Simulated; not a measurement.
# Fe2Br2Er, PBE: a self-consistent calculation at fixed positions

Program: an electronic-structure code (development build), plane waves with its own PAW datasets. The cell is a known structure type with other elements put in, then strained and with its atoms displaced. It was generated, and needn't be a real material.

## Input

Lengths are in Å, energies in eV and positions fractional. Keys for the starting density, mixing and convergence are left out.

```yaml
crystal:
  lattice:
    - [0.028196, 4.394707, 0.039344]
    - [4.353626, 0.028196, -0.012156]
    - [2.207014, 2.159335, -5.726018]
  atoms:
    - { symbol: Fe, position: [0.756171, 0.200441, 0.472814] }
    - { symbol: Fe, position: [0.131474, 0.79831, 0.531331] }
    - { symbol: Br, position: [0.367408, 0.393498, 0.224253] }
    - { symbol: Br, position: [0.635266, 0.620354, 0.733727] }
    - { symbol: Er, position: [0.048542, 0.963926, 0.035207] }
kpoints:
  mp_grid: { grid: [4, 5, 3], shift: [0.0, 0.0, 0.0] }
magnetization:
  spin_polarized: false
scf:
  occupations: { method: fermi_dirac }
  lower_state_search: "off"
hamiltonian:
  pseudopotentials: { kind: paw }
  xc: pbe
basis:
  ecutwfc: 420
```

## Result

- Free energy: -26610.6250 eV per cell, -5322.1250 eV per atom (its zero depends on the PAW datasets)
- Energy extrapolated to zero smearing: -26610.1895 eV per cell
- Valence electrons: 68
- k-points at the start of the run: 31
- Spin: not polarised

Electrons near each atom are the smooth valence density's integral over a sphere (radii in Å: Fe 1.40, Br 1.40, Er 1.40). The spheres may overlap, only waves up to 11 Å⁻¹ are summed, and the values aren't ionic charges.

| Atom | Electrons |
|---|---|
| Fe 1 | 15.46 |
| Fe 2 | 15.72 |
| Br 3 | 6.18 |
| Br 4 | 6.35 |
| Er 5 | 19.93 |

Long-wave Fourier components of the smooth valence density, as its integral over the cell times exp(-iG·r), in electrons:

| h k l | d, Å | Re | Im |
|---|---|---|---|
| 0 0 1 | 5.739 | -9.52 | -3.78 |
| 1 0 0 | 4.128 | 20.3 | -1.61 |
| 1 0 1 | 4.079 | 3.11 | -11.3 |
| 0 1 1 | 4.078 | -1.18 | -0.29 |
| 0 1 0 | 4.063 | 18.2 | 4.16 |
| 1 1 1 | 3.113 | -1.64 | -11.9 |
| 1 -1 0 | 3.073 | 1.96 | -13.4 |
| 1 0 -1 | 2.912 | 6.43 | -6.18 |
| 0 1 2 | 2.882 | 31.4 | -2.53 |
| 0 0 2 | 2.869 | 28.5 | -8.02 |
| 0 1 -1 | 2.866 | 13.0 | 5.52 |
| 1 0 2 | 2.860 | 13.8 | -8.64 |
| 1 1 0 | 2.746 | 34.2 | 6.56 |
| 1 -1 -1 | 2.728 | 25.3 | 0.70 |

This state isn't known to be the ground state.
